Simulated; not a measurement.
# Pt2Si2Dy, PBE: a self-consistent calculation at fixed positions

Program: an electronic-structure code (development build), plane waves with its own PAW datasets. The cell is a known structure type with other elements put in, then strained and with its atoms displaced. It was generated, and needn't be a real material.

## Input

Lengths are in Å, energies in eV and positions fractional. Keys for the starting density, mixing and convergence are left out.

```yaml
crystal:
  lattice:
    - [0.092145, 4.03866, 0.141675]
    - [4.153176, 0.092145, 0.033318]
    - [2.081522, 1.890475, -4.992893]
  atoms:
    - { symbol: Pt, position: [0.739544, 0.268431, 0.47706] }
    - { symbol: Pt, position: [0.230612, 0.752262, 0.501994] }
    - { symbol: Si, position: [0.393369, 0.390227, 0.258461] }
    - { symbol: Si, position: [0.616024, 0.620374, 0.744699] }
    - { symbol: Dy, position: [0.031345, 0.997527, 0.986105] }
kpoints:
  mp_grid: { grid: [5, 5, 4], shift: [0.5, 0.5, 0.5] }
magnetization:
  spin_polarized: false
scf:
  occupations: { method: fermi_dirac }
  lower_state_search: "off"
hamiltonian:
  pseudopotentials: { kind: paw }
  xc: pbe
basis:
  ecutwfc: 420
```

## Result

- Free energy: -36923.4227 eV per cell, -7384.6845 eV per atom (its zero depends on the PAW datasets)
- Energy extrapolated to zero smearing: -36923.0145 eV per cell
- Valence electrons: 64
- k-points at the start of the run: 50
- Spin: not polarised

Electrons near each atom are the smooth valence density's integral over a sphere (radii in Å: Pt 1.40, Si 1.40, Dy 1.40). The spheres may overlap, only waves up to 11 Å⁻¹ are summed, and the values aren't ionic charges.

| Atom | Electrons |
|---|---|
| Pt 1 | 17.45 |
| Pt 2 | 17.37 |
| Si 3 | 4.30 |
| Si 4 | 3.88 |
| Dy 5 | 17.91 |

Long-wave Fourier components of the smooth valence density, as its integral over the cell times exp(-iG·r), in electrons:

| h k l | d, Å | Re | Im |
|---|---|---|---|
| 0 0 1 | 5.071 | -13.4 | -0.52 |
| 0 1 0 | 3.859 | 10.6 | 0.42 |
| 1 0 0 | 3.836 | 12.3 | -2.75 |
| 0 1 1 | 3.822 | 11.6 | 1.63 |
| 1 0 1 | 3.658 | 13.5 | -1.30 |
| 1 1 1 | 2.957 | -6.85 | -3.41 |
| 1 -1 0 | 2.829 | -6.71 | -5.84 |
| 1 0 -1 | 2.682 | 10.1 | -3.36 |
| 0 1 -1 | 2.639 | 14.9 | -1.17 |
| 1 1 0 | 2.624 | 30.3 | -1.50 |
| 0 1 2 | 2.603 | 14.2 | 2.22 |
| 0 0 2 | 2.535 | 27.4 | 4.33 |
| 1 -1 -1 | 2.512 | 28.3 | -1.54 |
| 1 0 2 | 2.506 | 9.53 | -0.84 |

This state isn't known to be the ground state.
